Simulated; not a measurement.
# NaMnZr2H11, a composed functional: a self-consistent calculation at fixed positions

Program: an electronic-structure code (development build), plane waves with its own PAW datasets. The cell is a known structure type with other elements put in, then strained and with its atoms displaced. It was generated, and needn't be a real material.

## Input

Lengths are in Å, energies in eV and positions fractional. Keys for the starting density, mixing and convergence are left out.

```yaml
crystal:
  lattice:
    - [4.23341, 3.161851, 0.006911]
    - [4.220669, -3.144679, 0.018204]
    - [3.158855, 0.018072, -6.487181]
  atoms:
    - { symbol: Na, position: [0.005007, 0.994805, 0.990843] }
    - { symbol: Mn, position: [0.983275, 0.019372, 0.512505] }
    - { symbol: Zr, position: [0.526359, 0.474282, 0.758632] }
    - { symbol: Zr, position: [0.524382, 0.472993, 0.248812] }
    - { symbol: H, position: [0.519309, 0.502457, 0.504508] }
    - { symbol: H, position: [0.326253, 0.651539, 0.00719] }
    - { symbol: H, position: [0.672719, 0.349668, 0.990174] }
    - { symbol: H, position: [0.25268, 0.233962, 0.334006] }
    - { symbol: H, position: [0.706233, 0.739635, 0.673601] }
    - { symbol: H, position: [0.258103, 0.275117, 0.887303] }
    - { symbol: H, position: [0.7211, 0.762991, 0.0882] }
    - { symbol: H, position: [0.223341, 0.804198, 0.714596] }
    - { symbol: H, position: [0.195267, 0.799449, 0.30268] }
    - { symbol: H, position: [0.785543, 0.20138, 0.297061] }
    - { symbol: H, position: [0.820845, 0.183726, 0.689999] }
kpoints:
  mp_grid: { grid: [4, 4, 3], shift: [0.0, 0.5, 0.0] }
magnetization:
  spin_polarized: false
scf:
  occupations: { method: fermi_dirac, width: 0.0286 }
  lower_state_search: "off"
hamiltonian:
  pseudopotentials: { kind: paw }
  xc:
    exchange: { pbe: { weight: 1.0, kappa: 0.923, mu: 0.1923 } }
    correlation: pbe
total_charge: -2
basis:
  ecutwfc: 420
```

## Result

- Free energy: -13870.4397 eV per cell, -924.6960 eV per atom (its zero depends on the PAW datasets)
- Energy extrapolated to zero smearing: -13870.4322 eV per cell
- Valence electrons: 61
- k-points at the start of the run: 24
- Spin: not polarised

Electrons near each atom are the smooth valence density's integral over a sphere (radii in Å: Na 1.40, Mn 1.40, Zr 1.40, H 0.66). The spheres may overlap, only waves up to 11 Å⁻¹ are summed, and the values aren't ionic charges.

| Atom | Electrons |
|---|---|
| Na 1 | 8.44 |
| Mn 2 | 14.30 |
| Zr 3 | 10.38 |
| Zr 4 | 10.24 |
| H 5 | 0.77 |
| H 6 | 0.67 |
| H 7 | 0.73 |
| H 8 | 0.68 |
| H 9 | 0.73 |
| H 10 | 0.74 |
| H 11 | 0.71 |
| H 12 | 0.65 |
| H 13 | 0.64 |
| H 14 | 0.75 |
| H 15 | 0.75 |

Long-wave Fourier components of the smooth valence density, as its integral over the cell times exp(-iG·r), in electrons:

| h k l | d, Å | Re | Im |
|---|---|---|---|
| 0 0 1 | 6.497 | -4.46 | 1.75 |
| 1 0 0 | 4.861 | 1.95 | 3.88 |
| 0 1 0 | 4.851 | 2.36 | -4.13 |
| 1 0 1 | 4.553 | -6.32 | -0.27 |
| 0 1 1 | 4.529 | -6.39 | 3.13 |
| 1 1 1 | 4.169 | -4.62 | 1.92 |
| 1 1 0 | 3.806 | 36.1 | -0.58 |
| 0 1 -1 | 3.458 | -4.71 | 0.66 |
| 1 0 -1 | 3.455 | -4.38 | -2.59 |
| 1 1 2 | 3.272 | 4.40 | -0.58 |
| 0 0 2 | 3.248 | 4.36 | -0.20 |
| 1 -1 0 | 3.153 | 29.8 | -1.50 |
| 1 0 2 | 3.138 | 30.0 | -1.79 |
| 0 1 2 | 3.125 | 29.1 | -0.60 |

This state isn't known to be the ground state.
